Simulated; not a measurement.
# Th2Cl8, PBE: a self-consistent calculation at fixed positions

Program: an electronic-structure code (development build), plane waves with its own PAW datasets. The cell is a known structure type with other elements put in, at an estimated volume. It was generated, and needn't be a real material.

## Input

Lengths are in Å, energies in eV and positions fractional. Keys for the starting density, mixing and convergence are left out.

```yaml
crystal:
  lattice:
    - [-4.326918, 4.326918, 3.835938]
    - [4.326918, -4.326918, 3.835938]
    - [4.326918, 4.326918, -3.835938]
  atoms:
    - { symbol: Th, position: [0.0, 0.0, 0.0] }
    - { symbol: Th, position: [0.75, 0.25, 0.5] }
    - { symbol: Cl, position: [0.195, 0.917, 0.278] }
    - { symbol: Cl, position: [0.667, 0.889, 0.222] }
    - { symbol: Cl, position: [0.639, 0.917, 0.722] }
    - { symbol: Cl, position: [0.667, 0.445, 0.778] }
    - { symbol: Cl, position: [0.555, 0.333, 0.222] }
    - { symbol: Cl, position: [0.083, 0.805, 0.722] }
    - { symbol: Cl, position: [0.111, 0.333, 0.778] }
    - { symbol: Cl, position: [0.083, 0.361, 0.278] }
kpoints:
  mp_grid: { grid: [3, 3, 3], shift: [0.0, 0.0, 0.0] }
magnetization:
  spin_polarized: false
scf:
  occupations: { method: fermi_dirac }
  lower_state_search: "off"
hamiltonian:
  pseudopotentials: { kind: paw }
  xc: pbe
basis:
  ecutwfc: 420
```

## Result

- Free energy: -35122.9364 eV per cell, -3512.2936 eV per atom (its zero depends on the PAW datasets)
- Energy extrapolated to zero smearing: -35122.9364 eV per cell
- Valence electrons: 80
- k-points at the start of the run: 6
- Spin: not polarised

Electrons near each atom are the smooth valence density's integral over a sphere (radii in Å: Th 1.40, Cl 1.28). The spheres may overlap, only waves up to 11 Å⁻¹ are summed, and the values aren't ionic charges.

| Atom | Electrons |
|---|---|
| Th 1 | 8.73 |
| Th 2 | 8.73 |
| Cl 3 | 6.31 |
| Cl 4 | 6.31 |
| Cl 5 | 6.31 |
| Cl 6 | 6.31 |
| Cl 7 | 6.31 |
| Cl 8 | 6.31 |
| Cl 9 | 6.31 |
| Cl 10 | 6.31 |

Long-wave Fourier components of the smooth valence density, as its integral over the cell times exp(-iG·r), in electrons:

| h k l | d, Å | Re | Im |
|---|---|---|---|
| 0 1 0 | 5.741 | 9.85 | -9.85 |
| 0 1 -1 | 5.741 | 9.85 | 9.85 |
| 1 0 0 | 5.741 | 9.85 | 9.85 |
| 1 0 -1 | 5.741 | 9.85 | -9.85 |
| 1 -1 1 | 4.327 | 14.0 | 0.00 |
| 1 -1 -1 | 4.327 | 14.0 | 0.00 |
| 0 1 1 | 3.455 | 0.04 | 0.04 |
| 0 1 -2 | 3.455 | 0.04 | -0.04 |
| 1 0 1 | 3.455 | 0.04 | -0.04 |
| 1 0 -2 | 3.455 | 0.04 | 0.04 |
| 1 -2 0 | 3.455 | 0.04 | -0.04 |
| 1 -2 1 | 3.455 | 0.04 | 0.04 |
| 2 -1 0 | 3.455 | 0.04 | -0.04 |
| 2 -1 -1 | 3.455 | 0.04 | 0.04 |

This state isn't known to be the ground state.
